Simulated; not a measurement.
# F6BaPbSe3, PBE: a self-consistent calculation at fixed positions

Program: an electronic-structure code (development build), plane waves with its own PAW datasets. The cell is a stack of two films. It was generated, and needn't be a real material.

## Input

Lengths are in Å, energies in eV and positions fractional. Keys for the starting density, mixing and convergence are left out.

```yaml
crystal:
  lattice:
    - [4.867694, -0.048163, 0.013155]
    - [-0.245069, -4.763298, -0.092719]
    - [0.024677, 0.183998, 9.223316]
  atoms:
    - { symbol: F, position: [0.069762, 0.207236, 0.509389] }
    - { symbol: F, position: [0.516668, 0.248984, 0.264961] }
    - { symbol: F, position: [0.490861, 0.797872, 0.493174] }
    - { symbol: F, position: [0.435165, 0.733143, 0.186054] }
    - { symbol: F, position: [0.021487, 0.140119, 0.193751] }
    - { symbol: F, position: [0.944104, 0.671556, 0.43226] }
    - { symbol: Ba, position: [0.808439, 0.509142, 0.0531] }
    - { symbol: Pb, position: [0.252414, 0.95852, 0.33712] }
    - { symbol: Se, position: [0.119251, 0.938023, 0.873065] }
    - { symbol: Se, position: [0.470882, 0.260624, 0.796755] }
    - { symbol: Se, position: [0.773616, 0.92688, 0.711463] }
kpoints:
  mp_grid: { grid: [4, 4, 2], shift: [0.5, 0.5, 0.0] }
magnetization:
  spin_polarized: false
scf:
  occupations: { method: fermi_dirac }
  lower_state_search: "off"
hamiltonian:
  pseudopotentials: { kind: paw }
  xc: pbe
basis:
  ecutwfc: 420
```

## Result

- Free energy: -39113.2636 eV per cell, -3555.7512 eV per atom (its zero depends on the PAW datasets)
- Energy extrapolated to zero smearing: -39113.2615 eV per cell
- Valence electrons: 114
- k-points at the start of the run: 16
- Spin: not polarised

Electrons near each atom are the smooth valence density's integral over a sphere (radii in Å: F 0.96, Ba 1.40, Pb 1.40, Se 1.40). The spheres may overlap, only waves up to 11 Å⁻¹ are summed, and the values aren't ionic charges.

| Atom | Electrons |
|---|---|
| F 1 | 6.64 |
| F 2 | 6.74 |
| F 3 | 6.67 |
| F 4 | 6.77 |
| F 5 | 6.75 |
| F 6 | 6.61 |
| Ba 7 | 7.39 |
| Pb 8 | 12.45 |
| Se 9 | 15.20 |
| Se 10 | 15.07 |
| Se 11 | 14.96 |

Long-wave Fourier components of the smooth valence density, as its integral over the cell times exp(-iG·r), in electrons:

| h k l | d, Å | Re | Im |
|---|---|---|---|
| 0 0 1 | 9.218 | -2.94 | 4.07 |
| 1 0 0 | 4.864 | 0.24 | -6.58 |
| 0 1 0 | 4.763 | 31.3 | 1.12 |
| 0 0 2 | 4.609 | -21.4 | 17.0 |
| 1 0 1 | 4.308 | -11.6 | -0.30 |
| 0 1 -1 | 4.301 | -7.68 | -17.1 |
| 1 0 -1 | 4.295 | 11.8 | 0.09 |
| 0 1 1 | 4.165 | -0.91 | 4.49 |
| 1 -1 0 | 3.475 | 13.9 | -16.8 |
| 0 1 -2 | 3.379 | -16.6 | 1.57 |
| 1 0 2 | 3.351 | 36.8 | 1.10 |
| 1 0 -2 | 3.340 | -2.48 | -3.64 |
| 1 1 0 | 3.335 | 6.22 | -4.91 |
| 1 -1 1 | 3.286 | 4.27 | 0.70 |

This state isn't known to be the ground state.
